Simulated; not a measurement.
# AuAlF5, a composed functional: a self-consistent calculation at fixed positions

Program: an electronic-structure code (development build), plane waves with its own PAW datasets. The cell is a known structure type with other elements put in, at an estimated volume. It was generated, and needn't be a real material.

## Input

Lengths are in Å, energies in eV and positions fractional. Keys for the starting density, mixing and convergence are left out.

```yaml
crystal:
  lattice:
    - [0.0, 0.0, 3.7116]
    - [3.875458, -3.235938, 1.8558]
    - [3.875458, 3.235938, -1.8558]
  atoms:
    - { symbol: Au, position: [0.0, 0.0, 0.0] }
    - { symbol: Al, position: [0.0, 0.5, 0.5] }
    - { symbol: F, position: [0.0, 0.742, 0.742] }
    - { symbol: F, position: [0.0, 0.258, 0.258] }
    - { symbol: F, position: [0.5, 0.5, 0.5] }
    - { symbol: F, position: [0.709, 0.791, 0.209] }
    - { symbol: F, position: [0.291, 0.209, 0.791] }
kpoints:
  mp_grid: { grid: [6, 4, 4], shift: [0.5, 0.5, 0.5] }
magnetization:
  spin_polarized: false
scf:
  occupations: { method: fermi_dirac, width: 0.0913 }
  lower_state_search: "off"
hamiltonian:
  pseudopotentials: { kind: paw }
  xc: { exchange: r2scan, correlation: pbesol }
basis:
  ecutwfc: 500
```

## Result

- Free energy: -17779.1636 eV per cell, -2539.8805 eV per atom (its zero depends on the PAW datasets)
- Energy extrapolated to zero smearing: -17779.1229 eV per cell
- Valence electrons: 57
- k-points at the start of the run: 30
- Spin: not polarised

Electrons near each atom are the smooth valence density's integral over a sphere (radii in Å: Au 1.40, Al 1.40, F 0.96). The spheres may overlap, only waves up to 11 Å⁻¹ are summed, and the values aren't ionic charges.

| Atom | Electrons |
|---|---|
| Au 1 | 17.74 |
| Al 2 | 3.59 |
| F 3 | 6.81 |
| F 4 | 6.81 |
| F 5 | 6.84 |
| F 6 | 6.77 |
| F 7 | 6.77 |

Long-wave Fourier components of the smooth valence density, as its integral over the cell times exp(-iG·r), in electrons:

| h k l | d, Å | Re | Im |
|---|---|---|---|
| 0 0 1 | 4.968 | 10.3 | 0.00 |
| 0 1 0 | 4.968 | 10.3 | 0.00 |
| 0 1 1 | 3.876 | 20.8 | 0.00 |
| 1 0 -1 | 3.348 | 5.78 | 0.00 |
| 1 1 0 | 3.348 | 5.78 | 0.00 |
| 0 1 -1 | 3.236 | 19.9 | 0.00 |
| 1 0 0 | 3.220 | 15.5 | 0.00 |
| 1 1 -1 | 3.220 | 15.5 | 0.00 |
| 0 0 2 | 2.484 | -3.55 | 0.00 |
| 0 2 0 | 2.484 | -3.55 | 0.00 |
| 1 0 -2 | 2.477 | -7.24 | 0.00 |
| 1 1 1 | 2.477 | -7.24 | 0.00 |
| 1 2 0 | 2.477 | -7.24 | 0.00 |
| 1 -1 -1 | 2.477 | -7.24 | 0.00 |

This state isn't known to be the ground state.
